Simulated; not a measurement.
# Ir2LiO6Ag3, PBE: a self-consistent calculation at fixed positions

Program: an electronic-structure code (development build), plane waves with its own PAW datasets. The cell is strained, with displaced atoms. It was generated, and needn't be a real material.

## Input

Lengths are in Å, energies in eV and positions fractional. Keys for the starting density, mixing and convergence are left out.

```yaml
crystal:
  lattice:
    - [2.696389, 4.614364, -0.082039]
    - [2.622241, -4.571523, 0.048462]
    - [1.850118, 0.103709, -6.280977]
  atoms:
    - { symbol: Ir, position: [0.361583, 0.697936, 0.009857] }
    - { symbol: Ir, position: [0.640161, 0.29692, 0.017654] }
    - { symbol: Li, position: [0.001375, 0.99889, 0.00175] }
    - { symbol: O, position: [0.421059, 0.47139, 0.804324] }
    - { symbol: O, position: [0.591832, 0.604295, 0.156877] }
    - { symbol: O, position: [0.718034, 0.018991, 0.855496] }
    - { symbol: O, position: [0.976078, 0.29152, 0.192062] }
    - { symbol: O, position: [0.298569, 0.960167, 0.139232] }
    - { symbol: O, position: [0.027707, 0.661763, 0.815952] }
    - { symbol: Ag, position: [0.826779, 0.19884, 0.483719] }
    - { symbol: Ag, position: [0.113098, 0.830122, 0.563931] }
    - { symbol: Ag, position: [0.471402, 0.465753, 0.528209] }
kpoints:
  mp_grid: { grid: [4, 4, 3], shift: [0.5, 0.5, 0.5] }
magnetization:
  spin_polarized: false
scf:
  occupations: { method: fermi_dirac }
  lower_state_search: "off"
hamiltonian:
  pseudopotentials: { kind: paw }
  xc: pbe
basis:
  ecutwfc: 420
```

## Result

- Free energy: -50237.6162 eV per cell, -4186.4680 eV per atom (its zero depends on the PAW datasets)
- Energy extrapolated to zero smearing: -50237.4984 eV per cell
- Valence electrons: 130
- k-points at the start of the run: 24
- Spin: not polarised

Electrons near each atom are the smooth valence density's integral over a sphere (radii in Å: Ir 1.40, Li 1.40, O 0.95, Ag 1.40). The spheres may overlap, only waves up to 11 Å⁻¹ are summed, and the values aren't ionic charges.

| Atom | Electrons |
|---|---|
| Ir 1 | 17.04 |
| Ir 2 | 16.54 |
| Li 3 | 3.35 |
| O 4 | 5.76 |
| O 5 | 5.71 |
| O 6 | 5.80 |
| O 7 | 5.68 |
| O 8 | 5.95 |
| O 9 | 5.92 |
| Ag 10 | 18.32 |
| Ag 11 | 18.85 |
| Ag 12 | 18.45 |

Long-wave Fourier components of the smooth valence density, as its integral over the cell times exp(-iG·r), in electrons:

| h k l | d, Å | Re | Im |
|---|---|---|---|
| 0 0 1 | 6.267 | -1.34 | 6.02 |
| 1 -1 0 | 4.591 | -9.89 | -0.79 |
| 1 0 0 | 4.467 | -11.8 | 1.42 |
| 0 1 0 | 4.439 | -11.6 | -2.31 |
| 1 0 1 | 4.207 | -13.6 | 1.16 |
| 0 1 1 | 4.113 | -11.8 | 5.00 |
| 1 -1 1 | 3.755 | -6.43 | 7.89 |
| 1 -1 -1 | 3.655 | -17.7 | 1.10 |
| 0 1 -1 | 3.274 | 8.19 | 8.10 |
| 1 0 -1 | 3.251 | -19.5 | -2.57 |
| 0 0 2 | 3.134 | 42.2 | -15.8 |
| 1 0 2 | 2.964 | -22.9 | 5.86 |
| 0 1 2 | 2.906 | 5.30 | -5.10 |
| 1 1 1 | 2.639 | -34.2 | -2.96 |

This state isn't known to be the ground state.
